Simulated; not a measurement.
# Mn8Au8Sb7Pd, a composed functional: a self-consistent calculation at fixed positions

Program: an electronic-structure code (development build), plane waves with its own PAW datasets. The cell is a crystal's, with a point defect. It was generated, and needn't be a real material.

## Input

Lengths are in Å, energies in eV and positions fractional. Keys for the starting density, mixing and convergence are left out.

```yaml
crystal:
  lattice:
    - [-3.17165, 6.352686, 3.14144]
    - [6.369027, -0.017208, 6.343022]
    - [6.347888, 6.353015, 0.003931]
  atoms:
    - { symbol: Mn, position: [0.23837, 0.377071, 0.250766] }
    - { symbol: Mn, position: [0.244534, 0.357831, 0.762625] }
    - { symbol: Mn, position: [0.252593, 0.874277, 0.261795] }
    - { symbol: Mn, position: [0.241489, 0.883563, 0.755925] }
    - { symbol: Mn, position: [0.74057, 0.10869, 0.268762] }
    - { symbol: Mn, position: [0.753794, 0.116249, 0.754093] }
    - { symbol: Mn, position: [0.732758, 0.643605, 0.262951] }
    - { symbol: Mn, position: [0.752277, 0.635266, 0.762026] }
    - { symbol: Au, position: [0.121295, 0.186342, 0.13079] }
    - { symbol: Au, position: [0.13244, 0.203732, 0.615835] }
    - { symbol: Au, position: [0.132757, 0.682539, 0.127579] }
    - { symbol: Au, position: [0.125293, 0.692986, 0.609173] }
    - { symbol: Au, position: [0.630397, 0.9479, 0.121289] }
    - { symbol: Au, position: [0.626155, 0.948894, 0.607638] }
    - { symbol: Au, position: [0.62769, 0.432403, 0.129515] }
    - { symbol: Au, position: [0.640567, 0.431736, 0.621729] }
    - { symbol: Sb, position: [0.006884, 0.999018, 0.982926] }
    - { symbol: Sb, position: [0.999166, 0.023877, 0.478451] }
    - { symbol: Sb, position: [0.005849, 0.500904, 0.988749] }
    - { symbol: Sb, position: [0.014888, 0.490823, 0.526168] }
    - { symbol: Pd, position: [0.520099, 0.752211, 0.00276] }
    - { symbol: Sb, position: [0.51153, 0.746652, 0.503437] }
    - { symbol: Sb, position: [0.496897, 0.242682, 0.002831] }
    - { symbol: Sb, position: [0.49768, 0.245882, 0.499503] }
kpoints:
  mp_grid: { grid: [3, 3, 3], shift: [0.5, 0.0, 0.5] }
magnetization:
  spin_polarized: false
scf:
  occupations: { method: fermi_dirac }
  lower_state_search: "off"
hamiltonian:
  pseudopotentials: { kind: paw }
  xc: { exchange: pbe, correlation: lyp }
basis:
  ecutwfc: 420
```

## Result

- Free energy: -188588.1412 eV per cell, -7857.8392 eV per atom (its zero depends on the PAW datasets)
- Energy extrapolated to zero smearing: -188586.8842 eV per cell
- Valence electrons: 395
- k-points at the start of the run: 14
- Spin: not polarised

Electrons near each atom are the smooth valence density's integral over a sphere (radii in Å: Mn 1.40, Au 1.40, Sb 1.40, Pd 1.40). The spheres may overlap, only waves up to 11 Å⁻¹ are summed, and the values aren't ionic charges.

| Atom | Electrons |
|---|---|
| Mn 1 | 14.20 |
| Mn 2 | 14.21 |
| Mn 3 | 14.18 |
| Mn 4 | 14.12 |
| Mn 5 | 14.30 |
| Mn 6 | 14.17 |
| Mn 7 | 14.14 |
| Mn 8 | 14.11 |
| Au 9 | 18.10 |
| Au 10 | 18.17 |
| Au 11 | 17.92 |
| Au 12 | 18.08 |
| Au 13 | 18.07 |
| Au 14 | 18.08 |
| Au 15 | 17.97 |
| Au 16 | 18.00 |
| Sb 17 | 13.13 |
| Sb 18 | 13.19 |
| Sb 19 | 13.11 |
| Sb 20 | 13.26 |
| Pd 21 | 17.13 |
| Sb 22 | 13.14 |
| Sb 23 | 13.14 |
| Sb 24 | 13.18 |

Long-wave Fourier components of the smooth valence density, as the integral over the cell of the density times exp(-iG·r), in electrons:

| h k l | d, Å | Re | Im |
|---|---|---|---|
| 0 1 1 | 7.664 | 1.95 | 2.27 |
| 0 1 0 | 7.656 | 5.44 | -1.29 |
| 0 0 1 | 7.320 | -1.42 | -1.80 |
| 1 0 0 | 7.306 | -1.94 | 1.28 |
| 1 0 1 | 6.357 | -4.32 | 5.52 |
| 1 -1 0 | 5.842 | 1.69 | 10.2 |
| 1 1 1 | 5.812 | 0.60 | -6.77 |
| 1 -1 -1 | 4.885 | -1.82 | 2.27 |
| 1 1 0 | 4.863 | -8.53 | -1.58 |
| 0 2 1 | 4.494 | -2.80 | 1.30 |
| 1 0 -1 | 4.470 | -2.85 | -5.55 |
| 1 -1 1 | 4.303 | 8.39 | -1.28 |
| 1 1 2 | 4.294 | -0.29 | 5.80 |
| 0 1 2 | 4.291 | -4.02 | 11.2 |

This state isn't known to be the ground state. Spin polarisation was switched off, and a magnetic state may lie much lower.
